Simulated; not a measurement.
# TaGa6, PBE: a self-consistent calculation at fixed positions

Program: an electronic-structure code (development build), plane waves with its own PAW datasets. The cell is a crystal's, with a point defect. It was generated, and needn't be a real material.

## Input

Lengths are in Å, energies in eV and positions fractional. Keys for the starting density, mixing and convergence are left out.

```yaml
crystal:
  lattice:
    - [-1.864072, 1.982829, 4.216009]
    - [3.754402, -0.054277, 0.035123]
    - [1.755518, 5.733032, -4.169387]
  atoms:
    - { symbol: Ta, position: [0.986832, 0.993766, 0.001409] }
    - { symbol: Ga, position: [0.1247, 0.227373, 0.639772] }
    - { symbol: Ga, position: [0.581466, 0.232779, 0.117455] }
    - { symbol: Ga, position: [0.391893, 0.814291, 0.828759] }
    - { symbol: Ga, position: [0.882725, 0.730917, 0.411418] }
    - { symbol: Ga, position: [0.241629, 0.524462, 0.266794] }
    - { symbol: Ga, position: [0.766638, 0.415652, 0.728853] }
kpoints:
  mp_grid: { grid: [4, 5, 3], shift: [0.5, 0.5, 0.0] }
magnetization:
  spin_polarized: false
scf:
  occupations: { method: fermi_dirac }
  lower_state_search: "off"
hamiltonian:
  pseudopotentials: { kind: paw }
  xc: pbe
basis:
  ecutwfc: 420
```

## Result

- Free energy: -32629.7109 eV per cell, -4661.3873 eV per atom (its zero depends on the PAW datasets)
- Energy extrapolated to zero smearing: -32629.6723 eV per cell
- Valence electrons: 91
- k-points at the start of the run: 30
- Spin: not polarised

Electrons near each atom are the smooth valence density's integral over a sphere (radii in Å: Ta 1.40, Ga 1.40). The spheres may overlap, only waves up to 11 Å⁻¹ are summed, and the values aren't ionic charges.

| Atom | Electrons |
|---|---|
| Ta 1 | 11.17 |
| Ga 2 | 12.36 |
| Ga 3 | 12.09 |
| Ga 4 | 12.27 |
| Ga 5 | 12.10 |
| Ga 6 | 12.04 |
| Ga 7 | 12.33 |

Long-wave Fourier components of the smooth valence density, as its integral over the cell times exp(-iG·r), in electrons:

| h k l | d, Å | Re | Im |
|---|---|---|---|
| 0 0 1 | 6.982 | 5.19 | 5.23 |
| 1 0 0 | 4.574 | 8.95 | -1.15 |
| 1 0 -1 | 4.221 | -11.3 | -1.20 |
| 1 0 1 | 3.525 | -15.1 | 0.83 |
| 0 0 2 | 3.491 | -13.2 | -3.08 |
| 0 1 0 | 3.454 | -5.26 | -3.85 |
| 1 -1 -1 | 3.405 | -8.65 | 4.23 |
| 1 -1 0 | 3.338 | -1.14 | -3.38 |
| 0 1 1 | 3.288 | 16.4 | 1.32 |
| 1 0 -2 | 3.079 | 8.52 | 6.82 |
| 0 1 -1 | 2.934 | 6.61 | -8.98 |
| 1 -1 -2 | 2.842 | 20.2 | -5.53 |
| 1 -1 1 | 2.729 | -10.0 | -4.32 |
| 0 1 2 | 2.652 | -13.6 | 3.16 |

This state isn't known to be the ground state.
